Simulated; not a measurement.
# Ir2, a composed functional: a self-consistent calculation at fixed positions

Program: an electronic-structure code (development build), plane waves with its own PAW datasets. The cell is a known structure type with other elements put in, at an estimated volume. It was generated, and needn't be a real material.

## Input

Lengths are in Å, energies in eV and positions fractional. Keys for the starting density, mixing and convergence are left out.

```yaml
crystal:
  lattice:
    - [1.74756281, 3.02686644, 0.0]
    - [-1.74756281, 3.02686644, 0.0]
    - [-1.74756281, 1.00895312, 3.03752253]
  atoms:
    - { symbol: Ir, position: [0.23401, 0.53198, 0.70203], spin: 1.0 }
    - { symbol: Ir, position: [0.76599, 0.46802, 0.29797], spin: 1.0 }
kpoints:
  mp_grid: { grid: [6, 7, 6], shift: [0, 0, 0] }
magnetization:
  spin_polarized: true
scf:
  occupations: { method: fermi_dirac, width: 0.0203 }
hamiltonian:
  pseudopotentials: { kind: paw }
  xc:
    exchange: pbe
    correlation: pbe
    exx: [{ coeff: 0.245, omega: 1.024 }, { coeff: 0.06 }]
basis:
  ecutwfc: 420
```

## Result

- Free energy: -23869.9392 eV per cell, -11934.9696 eV per atom (its zero depends on the PAW datasets)
- Energy extrapolated to zero smearing: -23869.9386 eV per cell
- Valence electrons: 34
- k-points at the start of the run: 128
- Spin: collinear, with every site's spin moment under 0.01 μB

Electrons near each atom are the smooth valence density's integral over a sphere (radii in Å: Ir 1.40). The spheres may overlap, only waves up to 11 Å⁻¹ are summed, and the values aren't ionic charges.

| Atom | Electrons |
|---|---|
| Ir 1 | 16.39 |
| Ir 2 | 16.39 |

Long-wave Fourier components of the smooth valence density, as its integral over the cell times exp(-iG·r), in electrons:

| h k l | d, Å | Re | Im |
|---|---|---|---|
| 0 0 1 | 3.038 | -6.01 | 0.00 |
| 0 1 1 | 2.873 | 1.93 | 0.00 |
| 1 1 0 | 2.873 | 1.93 | 0.00 |
| 1 0 0 | 2.873 | 1.93 | 0.00 |
| 0 1 0 | 2.521 | -15.9 | 0.00 |
| 1 0 -1 | 2.521 | -15.9 | 0.00 |
| 1 1 1 | 2.521 | -15.9 | 0.00 |
| 0 1 2 | 1.820 | 8.63 | 0.00 |
| 1 1 -1 | 1.820 | 8.63 | 0.00 |
| 1 0 1 | 1.820 | 8.64 | 0.00 |
| 2 1 0 | 1.748 | 8.66 | 0.00 |
| 1 2 1 | 1.748 | 8.64 | 0.00 |
| 1 -1 -1 | 1.748 | 8.65 | 0.00 |
| 0 1 -1 | 1.561 | 3.17 | 0.00 |

This state isn't known to be the ground state.
